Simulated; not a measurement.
# Ge2Cd2Cs, a composed functional: a self-consistent calculation at fixed positions

Program: an electronic-structure code (development build), plane waves with its own PAW datasets. The cell is a known structure type with other elements put in, at an estimated volume. It was generated, and needn't be a real material.

## Input

Lengths are in Å, energies in eV and positions fractional. Keys for the starting density, mixing and convergence are left out.

```yaml
crystal:
  lattice:
    - [0.0, 4.751159, 0.0]
    - [4.751159, 0.0, 0.0]
    - [2.375579, 2.375579, -5.809455]
  atoms:
    - { symbol: Ge, position: [0.38734, 0.38734, 0.22532] }
    - { symbol: Ge, position: [0.61266, 0.61266, 0.77468] }
    - { symbol: Cd, position: [0.75, 0.25, 0.5] }
    - { symbol: Cd, position: [0.25, 0.75, 0.5] }
    - { symbol: Cs, position: [0.0, 0.0, 0.0] }
kpoints:
  mp_grid: { grid: [3, 3, 2], shift: [0, 0, 0] }
magnetization:
  spin_polarized: false
scf:
  occupations: { method: fermi_dirac }
hamiltonian:
  pseudopotentials: { kind: paw }
  xc:
    exchange: pbe
    correlation: pbe
    exx: { coeff: 0.294, omega: 0.252 }
basis:
  ecutwfc: 420
```

## Result

The hybrid ran on the mesh above. Its free energy and density were then corrected to a 4×4×3 mesh, by adding the change that a PBE run showed between the two meshes.

- Free energy: -30786.0222 eV per cell, -6157.2044 eV per atom (its zero depends on the PAW datasets)
- Valence electrons: 77
- k-points at the start of the run: 8
- Spin: not polarised

Electrons near each atom are the smooth valence density's integral over a sphere (radii in Å: Ge 1.40, Cd 1.40, Cs 1.40). The spheres may overlap, only waves up to 11 Å⁻¹ are summed, and the values aren't ionic charges.

| Atom | Electrons |
|---|---|
| Ge 1 | 12.83 |
| Ge 2 | 12.83 |
| Cd 3 | 18.68 |
| Cd 4 | 18.68 |
| Cs 5 | 6.79 |

Long-wave Fourier components of the smooth valence density, as its integral over the cell times exp(-iG·r), in electrons:

| h k l | d, Å | Re | Im |
|---|---|---|---|
| 0 0 1 | 5.809 | -25.1 | 0.00 |
| 0 1 0 | 4.398 | -12.3 | 0.00 |
| 0 1 1 | 4.398 | -12.3 | 0.00 |
| 1 0 0 | 4.398 | -12.3 | 0.00 |
| 1 0 1 | 4.398 | -12.3 | 0.00 |
| 1 1 1 | 3.360 | -4.72 | 0.00 |
| 1 -1 0 | 3.360 | -4.73 | 0.00 |
| 0 1 2 | 3.002 | 13.2 | 0.00 |
| 0 1 -1 | 3.002 | 13.2 | 0.00 |
| 1 0 2 | 3.002 | 13.2 | 0.00 |
| 1 0 -1 | 3.002 | 13.2 | 0.00 |
| 1 1 0 | 2.908 | 32.1 | 0.00 |
| 1 1 2 | 2.908 | 32.0 | 0.00 |
| 1 -1 1 | 2.908 | 32.0 | 0.00 |

This state isn't known to be the ground state.
